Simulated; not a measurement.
# VF6Cs2Tl, PBE +U: a self-consistent calculation at fixed positions

Program: an electronic-structure code (development build), plane waves with its own PAW datasets. The cell is strained, with displaced atoms. It was generated, and needn't be a real material.

## Input

Lengths are in Å, energies in eV and positions fractional. Keys for the starting density, mixing and convergence are left out.

```yaml
crystal:
  lattice:
    - [-0.000844, 4.609841, 4.592252]
    - [4.607939, -0.007457, 4.598865]
    - [4.604366, 4.612881, -0.003883]
  atoms:
    - { symbol: V, position: [0.010361, 0.995678, 0.962764], spin: 2.0 }
    - { symbol: F, position: [0.78877, 0.212393, 0.21013], spin: 0.0 }
    - { symbol: F, position: [0.20907, 0.771675, 0.233504], spin: 0.0 }
    - { symbol: F, position: [0.19343, 0.788088, 0.812162], spin: 0.0 }
    - { symbol: F, position: [0.79454, 0.214075, 0.801153], spin: 0.0 }
    - { symbol: F, position: [0.214293, 0.208154, 0.789371], spin: 0.0 }
    - { symbol: F, position: [0.786077, 0.816756, 0.198819], spin: 0.0 }
    - { symbol: Cs, position: [0.251887, 0.241416, 0.242903], spin: 0.0 }
    - { symbol: Cs, position: [0.736134, 0.772536, 0.755492], spin: 0.0 }
    - { symbol: Tl, position: [0.489007, 0.489734, 0.486816], spin: 0.0 }
kpoints:
  mp_grid: { grid: [4, 4, 4], shift: [0.0, 0.5, 0.0] }
magnetization:
  spin_polarized: true
scf:
  occupations: { method: fermi_dirac, width: 0.0484 }
hamiltonian:
  pseudopotentials: { kind: paw }
  xc: pbe
  hubbard:
    projectors: all-electron-ortho-atomic
    sites: [{ species: V, l: d, u_eff: 2.42 }]
    double_counting: amf
basis:
  ecutwfc: 420
```

## Result

- Free energy: -30557.8674 eV per cell, -3055.7867 eV per atom (its zero depends on the PAW datasets)
- Energy extrapolated to zero smearing: -30557.8674 eV per cell
- Valence electrons: 86
- k-points at the start of the run: 32
- Spin: collinear
- Total spin moment of the cell: about 2.0 μB

Electrons near each atom are the smooth valence density's integral over a sphere (radii in Å: V 1.40, F 0.96, Cs 1.40, Tl 1.40). The spheres may overlap, only waves up to 11 Å⁻¹ are summed, and the values aren't ionic charges. The spin moments are the program's own, from other spheres that don't overlap.

| Atom | Electrons | Spin moment, μB |
|---|---|---|
| V 1 | 13.99 | 1.23 |
| F 2 | 6.68 | 0.01 |
| F 3 | 6.68 | 0.01 |
| F 4 | 6.83 | 0.04 |
| F 5 | 6.77 | 0.04 |
| F 6 | 6.72 | 0.03 |
| F 7 | 6.73 | 0.03 |
| Cs 8 | 6.69 | 0.00 |
| Cs 9 | 6.69 | 0.00 |
| Tl 10 | 11.17 | 0.00 |

Eigenvalues of the Hubbard occupation matrices (spin up; spin down):

- V 1 3d: 0.13 0.20 0.22 0.99 0.99; 0.10 0.11 0.13 0.20 0.22

Long-wave Fourier components of the smooth valence density, as its integral over the cell times exp(-iG·r), in electrons:

| h k l | d, Å | Re | Im |
|---|---|---|---|
| 0 1 0 | 5.326 | 11.6 | -0.70 |
| 0 0 1 | 5.320 | 11.4 | 1.05 |
| 1 0 0 | 5.316 | 10.3 | -1.17 |
| 1 1 1 | 5.314 | 10.4 | -0.71 |
| 1 0 1 | 4.615 | 23.1 | 4.31 |
| 0 1 1 | 4.607 | 23.6 | 3.83 |
| 1 1 0 | 4.598 | 23.7 | 2.94 |
| 1 -1 0 | 3.262 | 14.3 | 0.70 |
| 0 1 -1 | 3.261 | 14.7 | -2.01 |
| 1 1 2 | 3.259 | 14.1 | 8.40 |
| 1 2 1 | 3.255 | 14.6 | 4.59 |
| 2 1 1 | 3.253 | 14.5 | 5.18 |
| 1 0 -1 | 3.253 | 14.9 | -2.07 |
| 1 -1 1 | 2.784 | 0.80 | 2.07 |

This state isn't known to be the ground state.
